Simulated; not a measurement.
# Sb2Na2F12, r2SCAN: a self-consistent calculation at fixed positions

Program: an electronic-structure code (development build), plane waves with its own PAW datasets. The cell is a slab in vacuum. It was generated, and needn't be a real material.

## Input

Lengths are in Å, energies in eV and positions fractional. Keys for the starting density, mixing and convergence are left out.

```yaml
crystal:
  lattice:
    - [5.923781, 0.0, 0.0]
    - [-2.950018, 5.114827, 0.0]
    - [0.0, 0.0, 25.76803255]
  atoms:
    - { symbol: Sb, position: [0.022975, 0.942175, 0.32986609] }
    - { symbol: Sb, position: [0.362478, 0.619551, 0.52222578] }
    - { symbol: Na, position: [0.701733, 0.265387, 0.43489506] }
    - { symbol: Na, position: [0.04381, 0.944703, 0.6203125] }
    - { symbol: F, position: [0.345582, 0.120118, 0.37738346] }
    - { symbol: F, position: [0.687681, 0.766163, 0.56139047] }
    - { symbol: F, position: [0.517984, 0.930111, 0.47897956] }
    - { symbol: F, position: [0.872612, 0.603376, 0.6609096] }
    - { symbol: F, position: [0.074213, 0.493854, 0.47608302] }
    - { symbol: F, position: [0.39698, 0.129279, 0.66464116] }
    - { symbol: F, position: [0.882795, 0.65911, 0.37818104] }
    - { symbol: F, position: [0.243733, 0.33445, 0.56293518] }
    - { symbol: F, position: [0.875485, 0.135147, 0.37412394] }
    - { symbol: F, position: [0.237322, 0.78791, 0.56192681] }
    - { symbol: F, position: [0.544977, 0.491238, 0.47972587] }
    - { symbol: F, position: [0.852826, 0.134391, 0.67013392] }
kpoints:
  mp_grid: { grid: [4, 4, 1], shift: [0.5, 0.5, 0.0] }
magnetization:
  spin_polarized: false
scf:
  occupations: { method: fermi_dirac }
  lower_state_search: "off"
hamiltonian:
  pseudopotentials: { kind: paw }
  xc: r2scan
efield:
  axis: 3
  dipole_correction: true
basis:
  ecutwfc: 500
```

## Result

- Free energy: -25688.2731 eV per cell, -1605.5171 eV per atom (its zero depends on the PAW datasets)
- Energy extrapolated to zero smearing: -25688.0255 eV per cell
- Valence electrons: 132
- k-points at the start of the run: 8
- Spin: not polarised

Electrons near each atom are the smooth valence density's integral over a sphere (radii in Å: Sb 1.40, Na 1.40, F 0.96). The spheres may overlap, only waves up to 11 Å⁻¹ are summed, and the values aren't ionic charges.

| Atom | Electrons |
|---|---|
| Sb 1 | 13.07 |
| Sb 2 | 14.39 |
| Na 3 | 8.46 |
| Na 4 | 8.48 |
| F 5 | 6.67 |
| F 6 | 6.74 |
| F 7 | 6.78 |
| F 8 | 6.41 |
| F 9 | 6.78 |
| F 10 | 6.39 |
| F 11 | 6.72 |
| F 12 | 6.81 |
| F 13 | 6.67 |
| F 14 | 6.80 |
| F 15 | 6.76 |
| F 16 | 6.36 |

Long-wave Fourier components of the smooth valence density, as its integral over the cell times exp(-iG·r), in electrons:

| h k l | d, Å | Re | Im |
|---|---|---|---|
| 0 0 1 | 25.768 | -102 | 0.35 |
| 0 0 2 | 12.884 | 37.8 | -0.56 |
| 0 0 3 | 8.589 | 11.4 | 0.97 |
| 0 0 4 | 6.442 | -16.5 | -2.91 |
| 0 0 5 | 5.154 | -8.43 | 7.26 |
| 1 0 0 | 5.131 | 9.49 | -2.96 |
| 1 -1 0 | 5.121 | 7.74 | -5.60 |
| 0 1 0 | 5.115 | 10.0 | 6.89 |
| 1 0 1 | 5.033 | 5.57 | -0.86 |
| 1 0 -1 | 5.033 | -2.74 | 11.8 |
| 1 -1 1 | 5.023 | -6.53 | -5.56 |
| 1 -1 -1 | 5.023 | 2.82 | -0.18 |
| 0 1 1 | 5.017 | -1.61 | -13.8 |
| 0 1 -1 | 5.017 | 3.64 | -2.42 |

This state isn't known to be the ground state.
